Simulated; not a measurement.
# Te2Na4, PBEsol: a self-consistent calculation at fixed positions

Program: an electronic-structure code (development build), plane waves with its own PAW datasets. The cell is a crystal's, with a point defect. It was generated, and needn't be a real material.

## Input

Lengths are in Å, energies in eV and positions fractional. Keys for the starting density, mixing and convergence are left out.

```yaml
crystal:
  lattice:
    - [-3.598351, 0.090982, 3.776902]
    - [3.624784, -0.0053, 3.803335]
    - [-0.096282, 7.54756, 0.085682]
  atoms:
    - { symbol: Te, position: [0.007794, 0.997496, 0.991551] }
    - { symbol: Na, position: [0.498842, 0.494724, 0.505953] }
    - { symbol: Na, position: [0.999948, 0.508801, 0.238134] }
    - { symbol: Na, position: [0.521971, 0.993287, 0.746707] }
    - { symbol: Te, position: [0.000372, 0.497077, 0.743081] }
    - { symbol: Na, position: [0.500425, 0.008158, 0.257003] }
kpoints:
  mp_grid: { grid: [4, 4, 3], shift: [0.0, 0.5, 0.5] }
magnetization:
  spin_polarized: false
scf:
  occupations: { method: fermi_dirac }
  lower_state_search: "off"
hamiltonian:
  pseudopotentials: { kind: paw }
  xc: pbesol
basis:
  ecutwfc: 420
```

## Result

- Free energy: -19708.0802 eV per cell, -3284.6800 eV per atom (its zero depends on the PAW datasets)
- Energy extrapolated to zero smearing: -19708.0234 eV per cell
- Valence electrons: 68
- k-points at the start of the run: 24
- Spin: not polarised

Electrons near each atom are the smooth valence density's integral over a sphere (radii in Å: Te 1.40, Na 1.40). The spheres may overlap, only waves up to 11 Å⁻¹ are summed, and the values aren't ionic charges.

| Atom | Electrons |
|---|---|
| Te 1 | 14.07 |
| Na 2 | 8.29 |
| Na 3 | 8.22 |
| Na 4 | 8.18 |
| Te 5 | 14.01 |
| Na 6 | 8.22 |

Long-wave Fourier components of the smooth valence density, as its integral over the cell times exp(-iG·r), in electrons:

| h k l | d, Å | Re | Im |
|---|---|---|---|
| 0 0 1 | 7.544 | 5.66 | 7.33 |
| 0 1 0 | 5.248 | 0.02 | 0.07 |
| 1 0 0 | 5.208 | 10.9 | 0.37 |
| 1 0 1 | 4.357 | 19.1 | 4.49 |
| 0 1 -1 | 4.315 | 19.2 | 4.87 |
| 0 1 1 | 4.301 | 19.0 | -3.88 |
| 1 0 -1 | 4.218 | 20.7 | -5.43 |
| 1 1 0 | 3.789 | -14.3 | 1.21 |
| 0 0 2 | 3.772 | -14.2 | -1.20 |
| 1 -1 0 | 3.611 | -14.0 | -0.13 |
| 1 1 1 | 3.418 | 4.10 | -3.27 |
| 1 1 -1 | 3.356 | 3.46 | 1.93 |
| 1 -1 1 | 3.291 | 1.45 | -2.87 |
| 1 -1 -1 | 3.224 | 5.53 | 1.72 |

This state isn't known to be the ground state.
